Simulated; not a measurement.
# N2Li8H2, a composed functional: a self-consistent calculation at fixed positions

Program: an electronic-structure code (development build), plane waves with its own PAW datasets. The cell matches entry 8100739 of the Crystallography Open Database, at 1.017 times its volume per atom.

## Input

Lengths are in Å, energies in eV and positions fractional. Keys for the starting density, mixing and convergence are left out.

```yaml
crystal:
  lattice:
    - [0.0, 4.904145, 0.0]
    - [4.904145, 0.0, 0.0]
    - [2.452073, 2.452073, -4.966446]
  atoms:
    - { symbol: "N", position: [0.875, 0.625, 0.75] }
    - { symbol: "N", position: [0.125, 0.375, 0.25] }
    - { symbol: Li, position: [0.8263, 0.9759, 0.4362] }
    - { symbol: Li, position: [0.4759, 0.7375, 0.9362] }
    - { symbol: Li, position: [0.2375, 0.5879, 0.4362] }
    - { symbol: Li, position: [0.0879, 0.3263, 0.9362] }
    - { symbol: Li, position: [0.1737, 0.0241, 0.5638] }
    - { symbol: Li, position: [0.5241, 0.2625, 0.0638] }
    - { symbol: Li, position: [0.7625, 0.4121, 0.5638] }
    - { symbol: Li, position: [0.9121, 0.6737, 0.0638] }
    - { symbol: H, position: [0.375, 0.125, 0.75] }
    - { symbol: H, position: [0.625, 0.875, 0.25] }
kpoints:
  mp_grid: { grid: [4, 4, 4], shift: [0.0, 0.0, 0.0] }
magnetization:
  spin_polarized: false
scf:
  occupations: { method: gaussian, width: 0.0658 }
  lower_state_search: "off"
hamiltonian:
  pseudopotentials: { kind: paw }
  xc: { exchange: r2scan, correlation: pbesol }
basis:
  ecutwfc: 500
```

## Result

- Free energy: -2454.5046 eV per cell, -204.5420 eV per atom (its zero depends on the PAW datasets)
- Energy extrapolated to zero smearing: -2454.5046 eV per cell
- Valence electrons: 36
- k-points at the start of the run: 14
- Spin: not polarised

Electrons near each atom are the smooth valence density's integral over a sphere (radii in Å: N 1.02, Li 1.40, H 0.66). The spheres may overlap, only waves up to 11 Å⁻¹ are summed, and the values aren't ionic charges.

| Atom | Electrons |
|---|---|
| N 1 | 4.82 |
| N 2 | 4.82 |
| Li 3 | 3.19 |
| Li 4 | 3.19 |
| Li 5 | 3.19 |
| Li 6 | 3.19 |
| Li 7 | 3.19 |
| Li 8 | 3.19 |
| Li 9 | 3.19 |
| Li 10 | 3.19 |
| H 11 | 0.65 |
| H 12 | 0.65 |

Long-wave Fourier components of the smooth valence density, as the integral over the cell of the density times exp(-iG·r), in electrons:

| h k l | d, Å | Re | Im |
|---|---|---|---|
| 0 1 0 | 4.397 | -7.06 | 0.00 |
| 0 1 1 | 4.397 | -7.06 | 0.00 |
| 1 0 0 | 4.397 | 7.06 | 0.00 |
| 1 0 1 | 4.397 | -7.06 | 0.00 |
| 1 1 0 | 2.843 | -7.94 | 0.00 |
| 1 1 2 | 2.843 | 7.94 | 0.00 |
| 1 -1 1 | 2.843 | 7.94 | 0.00 |
| 1 -1 -1 | 2.843 | -7.94 | 0.00 |
| 0 1 2 | 2.744 | 0.56 | 0.00 |
| 0 1 -1 | 2.744 | 0.56 | 0.00 |
| 1 0 2 | 2.744 | -0.56 | 0.00 |
| 1 0 -1 | 2.744 | 0.56 | 0.00 |
| 0 0 2 | 2.483 | 2.29 | 0.00 |
| 0 2 1 | 2.452 | -3.82 | 0.00 |

This state isn't known to be the ground state.
